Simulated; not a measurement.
# Cd6Tm2, a composed functional: a self-consistent calculation at fixed positions

Program: an electronic-structure code (development build), plane waves with its own PAW datasets. The cell is a slab in vacuum. It was generated, and needn't be a real material.

## Input

Lengths are in Å, energies in eV and positions fractional. Keys for the starting density, mixing and convergence are left out.

```yaml
crystal:
  lattice:
    - [4.749845, 0.0, 0.0]
    - [0.283199, 6.336847, 0.0]
    - [0.0, 0.0, 21.223822]
  atoms:
    - { symbol: Cd, position: [0.780083, 0.11535, 0.53036778] }
    - { symbol: Cd, position: [0.26378, 0.581623, 0.47374967] }
    - { symbol: Cd, position: [0.183455, 0.84222, 0.58044843] }
    - { symbol: Cd, position: [0.765603, 0.868718, 0.40736082] }
    - { symbol: Tm, position: [0.779229, 0.319812, 0.40049337] }
    - { symbol: Tm, position: [0.247261, 0.34621, 0.59950663] }
    - { symbol: Cd, position: [0.738753, 0.598776, 0.54914661] }
    - { symbol: Cd, position: [0.293805, 0.057751, 0.45992643] }
kpoints:
  mp_grid: { grid: [4, 3, 1], shift: [0.5, 0.5, 0.0] }
magnetization:
  spin_polarized: false
scf:
  occupations: { method: fermi_dirac }
  lower_state_search: standard
hamiltonian:
  pseudopotentials: { kind: paw }
  xc: { exchange: r2scan, correlation: pbesol }
efield:
  axis: 3
  dipole_correction: true
basis:
  ecutwfc: 500
```

## Result

- Free energy: -75526.4055 eV per cell, -9440.8007 eV per atom (its zero depends on the PAW datasets)
- Energy extrapolated to zero smearing: -75526.0832 eV per cell
- Valence electrons: 166
- k-points at the start of the run: 6
- Spin: not polarised

Electrons near each atom are the smooth valence density's integral over a sphere (radii in Å: Cd 1.40, Tm 1.40). The spheres may overlap, only waves up to 11 Å⁻¹ are summed, and the values aren't ionic charges.

| Atom | Electrons |
|---|---|
| Cd 1 | 18.90 |
| Cd 2 | 18.84 |
| Cd 3 | 18.85 |
| Cd 4 | 18.77 |
| Tm 5 | 20.84 |
| Tm 6 | 20.85 |
| Cd 7 | 18.87 |
| Cd 8 | 18.89 |

Long-wave Fourier components of the smooth valence density, as its integral over the cell times exp(-iG·r), in electrons:

| h k l | d, Å | Re | Im |
|---|---|---|---|
| 0 0 1 | 21.224 | -148 | 0.29 |
| 0 0 2 | 10.612 | 101 | -1.43 |
| 0 0 3 | 7.075 | -41.5 | 3.61 |
| 0 1 0 | 6.337 | 1.88 | -5.93 |
| 0 1 1 | 6.072 | -4.51 | -3.52 |
| 0 1 -1 | 6.072 | -0.40 | 10.8 |
| 0 1 2 | 5.441 | 7.73 | 13.7 |
| 0 1 -2 | 5.441 | -0.15 | -9.98 |
| 0 0 4 | 5.306 | -10.1 | -6.11 |
| 1 0 0 | 4.745 | 8.27 | 1.44 |
| 0 1 3 | 4.720 | -10.2 | -20.1 |
| 0 1 -3 | 4.720 | 0.51 | 5.12 |
| 1 0 1 | 4.631 | 16.9 | 1.88 |
| 1 0 -1 | 4.631 | -30.0 | -2.46 |

This state isn't known to be the ground state.
